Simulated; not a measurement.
# RuV2Se4, PBE: a self-consistent calculation at fixed positions

Program: an electronic-structure code (development build), plane waves with its own PAW datasets. The cell is a known structure type with other elements put in, then strained and with its atoms displaced. It was generated, and needn't be a real material.

## Input

Lengths are in Å, energies in eV and positions fractional. Keys for the starting density, mixing and convergence are left out.

```yaml
crystal:
  lattice:
    - [0.001971, 3.454259, 0.067994]
    - [3.121597, -1.725368, -0.015658]
    - [0.238468, -0.228241, -11.384117]
  atoms:
    - { symbol: Ru, position: [0.973186, 0.953501, 0.011573], spin: 2.0 }
    - { symbol: V, position: [0.981636, 0.911728, 0.751033], spin: 2.0 }
    - { symbol: V, position: [0.020769, 0.066209, 0.241462], spin: 2.0 }
    - { symbol: Se, position: [0.367229, 0.682402, 0.622754] }
    - { symbol: Se, position: [0.59857, 0.296295, 0.379883] }
    - { symbol: Se, position: [0.293996, 0.666593, 0.131886] }
    - { symbol: Se, position: [0.657119, 0.341035, 0.886753] }
kpoints:
  mp_grid: { grid: [6, 6, 2], shift: [0.0, 0.0, 0.0] }
magnetization:
  spin_polarized: true
scf:
  occupations: { method: fermi_dirac }
hamiltonian:
  pseudopotentials: { kind: paw }
  xc: pbe
basis:
  ecutwfc: 420
```

## Result

- Free energy: -33581.3371 eV per cell, -4797.3339 eV per atom (its zero depends on the PAW datasets)
- Energy extrapolated to zero smearing: -33581.2456 eV per cell
- Valence electrons: 106
- k-points at the start of the run: 40
- Spin: collinear
- Total spin moment of the cell: about 0.3 μB

Electrons near each atom are the smooth valence density's integral over a sphere (radii in Å: Ru 1.40, V 1.40, Se 1.40). The spheres may overlap, only waves up to 11 Å⁻¹ are summed, and the values aren't ionic charges. The spin moments are the program's own, from other spheres that don't overlap.

| Atom | Electrons | Spin moment, μB |
|---|---|---|
| Ru 1 | 15.65 | -0.04 |
| V 2 | 12.37 | 1.09 |
| V 3 | 12.63 | -0.78 |
| Se 4 | 15.10 | -0.05 |
| Se 5 | 15.02 | 0.04 |
| Se 6 | 15.76 | 0.02 |
| Se 7 | 15.46 | -0.04 |

Long-wave Fourier components of the smooth valence density, as its integral over the cell times exp(-iG·r), in electrons:

| h k l | d, Å | Re | Im |
|---|---|---|---|
| 0 0 1 | 11.379 | 15.8 | -2.23 |
| 0 0 2 | 5.689 | -6.67 | -3.18 |
| 0 0 3 | 3.793 | 9.49 | -0.13 |
| 0 1 0 | 3.122 | 5.33 | 3.73 |
| 1 0 0 | 3.024 | 1.06 | -1.67 |
| 0 1 1 | 3.023 | -1.76 | 0.52 |
| 1 -1 0 | 3.019 | 5.45 | -4.91 |
| 0 1 -1 | 2.999 | 15.9 | 4.66 |
| 1 -1 -1 | 2.949 | 3.17 | -3.92 |
| 1 0 -1 | 2.942 | 20.6 | 3.94 |
| 1 0 1 | 2.902 | 9.22 | 1.07 |
| 1 -1 1 | 2.888 | 11.0 | -2.03 |
| 0 0 4 | 2.845 | -16.6 | 4.42 |
| 0 1 2 | 2.755 | 30.6 | -1.83 |

This state isn't known to be the ground state.
